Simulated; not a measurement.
# Li2Se2O6, ωPBEh: a self-consistent calculation at fixed positions

Program: an electronic-structure code (development build), plane waves with its own PAW datasets. The cell is a known structure type with other elements put in, at an estimated volume. It was generated, and needn't be a real material.

## Input

Lengths are in Å, energies in eV and positions fractional. Keys for the starting density, mixing and convergence are left out.

```yaml
crystal:
  lattice:
    - [6.005918, 0.0, 0.0]
    - [0.0, 5.004688, 0.0]
    - [-1.2191, 0.0, 3.885628]
  atoms:
    - { symbol: Li, position: [0.7016, 0.25, 0.3473] }
    - { symbol: Li, position: [0.2984, 0.75, 0.6527] }
    - { symbol: Se, position: [0.1566, 0.25, 0.0639] }
    - { symbol: Se, position: [0.8434, 0.75, 0.9361] }
    - { symbol: O, position: [0.1081, 0.25, 0.6735] }
    - { symbol: O, position: [0.8919, 0.75, 0.3265] }
    - { symbol: O, position: [0.3287, 0.4855, 0.1743] }
    - { symbol: O, position: [0.6713, 0.9855, 0.8257] }
    - { symbol: O, position: [0.6713, 0.5145, 0.8257] }
    - { symbol: O, position: [0.3287, 0.0145, 0.1743] }
kpoints:
  mp_grid: { grid: [2, 3, 3], shift: [0, 0, 0] }
magnetization:
  spin_polarized: false
scf:
  occupations: { method: fermi_dirac, width: 0.0187 }
hamiltonian:
  pseudopotentials: { kind: paw }
  xc: wpbeh
basis:
  ecutwfc: 420
```

## Result

The hybrid ran on the mesh above. Its free energy and density were then corrected to a 3×4×5 mesh, by adding the change that a PBE run showed between the two meshes.

- Free energy: -14744.1049 eV per cell, -1474.4105 eV per atom (its zero depends on the PAW datasets)
- Valence electrons: 74
- k-points at the start of the run: 8
- Spin: not polarised

Electrons near each atom are the smooth valence density's integral over a sphere (radii in Å: Li 1.40, Se 1.40, O 0.95). The spheres may overlap, only waves up to 11 Å⁻¹ are summed, and the values aren't ionic charges.

| Atom | Electrons |
|---|---|
| Li 1 | 2.45 |
| Li 2 | 2.45 |
| Se 3 | 18.90 |
| Se 4 | 18.90 |
| O 5 | 5.99 |
| O 6 | 5.99 |
| O 7 | 5.94 |
| O 8 | 5.94 |
| O 9 | 5.94 |
| O 10 | 5.94 |

Long-wave Fourier components of the smooth valence density, as its integral over the cell times exp(-iG·r), in electrons:

| h k l | d, Å | Re | Im |
|---|---|---|---|
| 1 0 0 | 5.731 | 11.9 | 0.00 |
| 0 0 1 | 3.886 | 24.5 | 0.00 |
| 1 0 -1 | 3.785 | 19.7 | 0.00 |
| 1 1 0 | 3.769 | -23.9 | 0.00 |
| 1 -1 0 | 3.769 | 23.9 | 0.00 |
| 0 1 1 | 3.069 | -4.69 | 0.00 |
| 0 1 -1 | 3.069 | 4.69 | 0.00 |
| 1 1 -1 | 3.019 | -19.5 | 0.00 |
| 1 -1 -1 | 3.019 | 19.5 | 0.00 |
| 2 0 0 | 2.865 | -18.6 | 0.00 |
| 1 0 1 | 2.845 | -8.57 | 0.00 |
| 2 0 -1 | 2.729 | -21.6 | 0.00 |
| 0 2 0 | 2.502 | -14.5 | 0.00 |
| 2 1 0 | 2.487 | -25.5 | 0.00 |

This state isn't known to be the ground state.
